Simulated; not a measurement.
# Cu2Cl4Ca4O4, PBE +U: a self-consistent calculation at fixed positions

Program: an electronic-structure code (development build), plane waves with its own PAW datasets. The cell matches entry 1550295 of the Crystallography Open Database, at 1.045 times its volume per atom.

## Input

Lengths are in Å, energies in eV and positions fractional. Keys for the starting density, mixing and convergence are left out.

```yaml
crystal:
  lattice:
    - [0.0, 3.92544918, 0.0]
    - [1.96272459, -1.96272459, 7.62768158]
    - [-3.92544918, 0.0, 15.25536316]
  atoms:
    - { symbol: Cu, position: [0.25, 0.5, 0.25], spin: 1.0 }
    - { symbol: Cu, position: [0.75, 0.5, 0.75], spin: 1.0 }
    - { symbol: Cl, position: [0.15869, 0.31738, 0.15869], spin: 0.0 }
    - { symbol: Cl, position: [0.65869, 0.31738, 0.65869], spin: 0.0 }
    - { symbol: Cl, position: [0.34131, 0.68262, 0.34131], spin: 0.0 }
    - { symbol: Cl, position: [0.84131, 0.68262, 0.84131], spin: 0.0 }
    - { symbol: Ca, position: [0.05217, 0.10434, 0.05217], spin: 0.0 }
    - { symbol: Ca, position: [0.55217, 0.10434, 0.55217], spin: 0.0 }
    - { symbol: Ca, position: [0.44783, 0.89566, 0.44783], spin: 0.0 }
    - { symbol: Ca, position: [0.94783, 0.89566, 0.94783], spin: 0.0 }
    - { symbol: O, position: [0.0, 0.0, 0.5], spin: 0.0 }
    - { symbol: O, position: [0.5, 0.0, 0.0], spin: 0.0 }
    - { symbol: O, position: [0.25, 0.5, 0.75], spin: 0.0 }
    - { symbol: O, position: [0.75, 0.5, 0.25], spin: 0.0 }
kpoints:
  mp_grid: { grid: [5, 5, 3], shift: [0.0, 0.0, 0.5] }
magnetization:
  spin_polarized: true
scf:
  occupations: { method: fermi_dirac }
hamiltonian:
  pseudopotentials: { kind: paw }
  xc: pbe
  hubbard:
    projectors: all-electron-ortho-atomic
    sites: [{ species: Cu, l: d, u: 3.88, j: 0.81 }]
basis:
  ecutwfc: 420
```

## Result

- Free energy: -27122.6946 eV per cell, -1937.3353 eV per atom (its zero depends on the PAW datasets)
- Energy extrapolated to zero smearing: -27122.6748 eV per cell
- Valence electrons: 130
- k-points at the start of the run: 38 (the crystal's symmetry wasn't imposed)
- Spin: collinear
- Total spin moment of the cell: about 0.0 μB

Electrons near each atom are the smooth valence density's integral over a sphere (radii in Å: Cu 1.40, Cl 1.28, Ca 1.40, O 0.95). The spheres may overlap, only waves up to 11 Å⁻¹ are summed, and the values aren't ionic charges. The spin moments are the program's own, from other spheres that don't overlap.

| Atom | Electrons | Spin moment, μB |
|---|---|---|
| Cu 1 | 19.09 | 0.26 |
| Cu 2 | 19.09 | -0.26 |
| Cl 3 | 6.24 | 0.00 |
| Cl 4 | 6.24 | 0.00 |
| Cl 5 | 6.24 | 0.00 |
| Cl 6 | 6.24 | 0.00 |
| Ca 7 | 8.42 | 0.00 |
| Ca 8 | 8.42 | 0.00 |
| Ca 9 | 8.42 | 0.00 |
| Ca 10 | 8.42 | 0.00 |
| O 11 | 5.66 | 0.00 |
| O 12 | 5.66 | 0.00 |
| O 13 | 5.66 | -0.05 |
| O 14 | 5.66 | 0.05 |

Long-wave Fourier components of the smooth valence density, as its integral over the cell times exp(-iG·r), in electrons:

| h k l | d, Å | Re | Im |
|---|---|---|---|
| 0 1 2 | 7.628 | 51.6 | 0.00 |
| 0 2 4 | 3.814 | 26.9 | 0.00 |
| 0 0 2 | 3.802 | -18.2 | 0.00 |
| 0 1 0 | 3.802 | -18.2 | 0.00 |
| 1 0 1 | 3.802 | -18.2 | 0.00 |
| 1 -1 -1 | 3.802 | -18.2 | 0.00 |
| 0 1 4 | 3.107 | -23.9 | 0.00 |
| 0 2 2 | 3.107 | -23.9 | 0.00 |
| 1 1 3 | 3.107 | -23.9 | 0.00 |
| 1 -2 -3 | 3.107 | -23.9 | 0.00 |
| 1 0 -1 | 2.776 | 44.3 | 0.00 |
| 1 -1 1 | 2.776 | 44.3 | 0.00 |
| 1 0 3 | 2.608 | 8.55 | 0.00 |
| 1 1 1 | 2.608 | 8.55 | 0.00 |

This state isn't known to be the ground state.
